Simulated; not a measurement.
# Sc2Cl6, r2SCAN: a self-consistent calculation at fixed positions

Program: an electronic-structure code (development build), plane waves with its own PAW datasets. The cell is strained, with displaced atoms. It was generated, and needn't be a real material.

## Input

Lengths are in Å, energies in eV and positions fractional. Keys for the starting density, mixing and convergence are left out.

```yaml
crystal:
  lattice:
    - [6.619682, -0.020827, 0.063659]
    - [-3.327878, 5.735806, -0.043709]
    - [0.071217, -3.82968, 6.04546]
  atoms:
    - { symbol: Sc, position: [0.325571, 0.664579, 0.00739] }
    - { symbol: Sc, position: [0.676839, 0.347408, 0.009174] }
    - { symbol: Cl, position: [0.736372, 0.156708, 0.236393] }
    - { symbol: Cl, position: [0.07693, 0.801637, 0.238426] }
    - { symbol: Cl, position: [0.426765, 0.507303, 0.239748] }
    - { symbol: Cl, position: [0.271977, 0.845324, 0.76528] }
    - { symbol: Cl, position: [0.913311, 0.19217, 0.766527] }
    - { symbol: Cl, position: [0.575379, 0.495881, 0.761994] }
kpoints:
  mp_grid: { grid: [4, 4, 3], shift: [0.5, 0.0, 0.0] }
magnetization:
  spin_polarized: false
scf:
  occupations: { method: gaussian, width: 0.0296 }
  lower_state_search: "off"
hamiltonian:
  pseudopotentials: { kind: paw }
  xc: r2scan
basis:
  ecutwfc: 500
```

## Result

- Free energy: -10801.3996 eV per cell, -1350.1749 eV per atom (its zero depends on the PAW datasets)
- Energy extrapolated to zero smearing: -10801.3996 eV per cell
- Valence electrons: 64
- k-points at the start of the run: 24
- Spin: not polarised

Electrons near each atom are the smooth valence density's integral over a sphere (radii in Å: Sc 1.40, Cl 1.28). The spheres may overlap, only waves up to 11 Å⁻¹ are summed, and the values aren't ionic charges.

| Atom | Electrons |
|---|---|
| Sc 1 | 9.28 |
| Sc 2 | 9.32 |
| Cl 3 | 6.21 |
| Cl 4 | 6.25 |
| Cl 5 | 6.22 |
| Cl 6 | 6.20 |
| Cl 7 | 6.23 |
| Cl 8 | 6.20 |

Long-wave Fourier components of the smooth valence density, as the integral over the cell of the density times exp(-iG·r), in electrons:

| h k l | d, Å | Re | Im |
|---|---|---|---|
| 0 0 1 | 6.037 | 21.0 | -0.91 |
| 1 0 0 | 5.473 | -9.36 | 0.49 |
| 0 1 -1 | 5.465 | -10.8 | -0.50 |
| 1 -1 0 | 5.447 | -10.8 | -0.05 |
| 1 -1 1 | 4.894 | -9.18 | 0.11 |
| 0 1 0 | 4.830 | -10.1 | 0.46 |
| 1 0 -1 | 4.801 | -7.97 | 0.18 |
| 1 0 1 | 3.575 | -5.69 | 0.12 |
| 0 1 -2 | 3.558 | -6.67 | -0.74 |
| 1 -1 -1 | 3.524 | -6.86 | -0.32 |
| 1 -2 1 | 3.315 | 2.24 | 0.30 |
| 2 -1 0 | 3.309 | 0.82 | 0.22 |
| 1 1 -1 | 3.298 | 1.18 | -0.07 |
| 1 -1 2 | 3.091 | -5.40 | 0.32 |

This state isn't known to be the ground state.
